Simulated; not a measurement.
# DyIr2Si2, PBE +U with spin-orbit coupling: a self-consistent calculation at fixed positions

Program: an electronic-structure code (development build), plane waves with its own PAW datasets. The cell is a known structure type with other elements put in, at an estimated volume. It was generated, and needn't be a real material.

## Input

Lengths are in Å, energies in eV and positions fractional. Keys for the starting density, mixing and convergence are left out.

```yaml
crystal:
  lattice:
    - [0.0, 3.971517, 0.0]
    - [3.971517, 0.0, 0.0]
    - [1.985758, 1.985758, -4.939672]
  atoms:
    - { symbol: Dy, position: [0.0, 0.0, 0.0], spin: 5, spin_axis: [0.34947, 0.34947, -0.86933] }
    - { symbol: Ir, position: [0.75, 0.25, 0.5], spin: -1, spin_axis: [0.34947, 0.34947, -0.86933] }
    - { symbol: Ir, position: [0.25, 0.75, 0.5], spin: 1, spin_axis: [0.34947, 0.34947, -0.86933] }
    - { symbol: Si, position: [0.3758, 0.3758, 0.2484] }
    - { symbol: Si, position: [0.6242, 0.6242, 0.7516] }
kpoints:
  mp_grid: { grid: [5, 5, 4], shift: [0.0, 0.0, 0.0] }
magnetization:
  noncollinear: true
  spin_orbit: true
scf:
  occupations: { method: fermi_dirac }
hamiltonian:
  pseudopotentials: { kind: paw_fr }
  xc: pbe
  hubbard:
    projectors: all-electron-ortho-atomic
    sites:
      - { species: Dy, l: f, u_eff: 7.08 }
      - { species: Ir, l: d, u_eff: 3.27 }
basis:
  ecutwfc: 420
```

## Result

- Free energy: -35822.8069 eV per cell, -7164.5614 eV per atom (its zero depends on the PAW datasets)
- Energy extrapolated to zero smearing: -35822.7781 eV per cell
- Valence electrons: 62
- k-points at the start of the run: 60
- Spin: spinor wavefunctions
- Total spin moment of the cell: about (0.2, 0.2, -5.0) μB

Electrons near each atom are the smooth valence density's integral over a sphere (radii in Å: Dy 1.40, Ir 1.40, Si 1.40). The spheres may overlap, only waves up to 11 Å⁻¹ are summed, and the values aren't ionic charges. The spin moments are the program's own, under a smooth weight round each atom that overlaps its neighbours', so an atom can show some of a neighbour's spin and they needn't add up to the total.

| Atom | Electrons | Spin moment (x, y, z), μB |
|---|---|---|
| Dy 1 | 17.76 | 0.18, 0.18, -4.75 |
| Ir 2 | 16.53 | 0.00, 0.00, 0.00 |
| Ir 3 | 16.53 | 0.00, 0.00, 0.00 |
| Si 4 | 4.29 | 0.00, 0.00, 0.00 |
| Si 5 | 4.29 | 0.00, 0.00, 0.00 |

Eigenvalues of the Hubbard occupation matrices (spin and orbital together):

- Dy 1 4f: 0.00 0.00 0.00 0.00 0.01 1.00 1.00 1.00 1.00 1.00 1.00 1.00 1.00 1.00
- Ir 2 5d: 0.69 0.69 0.80 0.80 0.84 0.84 0.87 0.87 0.89 0.89
- Ir 3 5d: 0.69 0.69 0.80 0.80 0.84 0.84 0.87 0.87 0.89 0.89

Long-wave Fourier components of the smooth valence density, as its integral over the cell times exp(-iG·r), in electrons:

| h k l | d, Å | Re | Im |
|---|---|---|---|
| 0 0 1 | 4.940 | -11.3 | 0.00 |
| 0 1 0 | 3.685 | 11.8 | 0.00 |
| 1 0 0 | 3.685 | 11.8 | 0.00 |
| 0 1 1 | 3.685 | 11.8 | 0.00 |
| 1 0 1 | 3.685 | 11.8 | 0.00 |
| 1 -1 0 | 2.808 | -5.14 | 0.00 |
| 1 1 1 | 2.808 | -5.14 | 0.00 |
| 0 1 -1 | 2.535 | 11.7 | 0.00 |
| 1 0 -1 | 2.535 | 11.7 | 0.00 |
| 0 1 2 | 2.535 | 11.7 | 0.00 |
| 1 0 2 | 2.535 | 11.7 | 0.00 |
| 0 0 2 | 2.470 | 25.3 | 0.00 |
| 1 1 0 | 2.441 | 26.1 | 0.00 |
| 1 -1 1 | 2.441 | 26.1 | 0.00 |

This state isn't known to be the ground state. An open f shell has many self-consistent states, and a run often ends in a higher one.
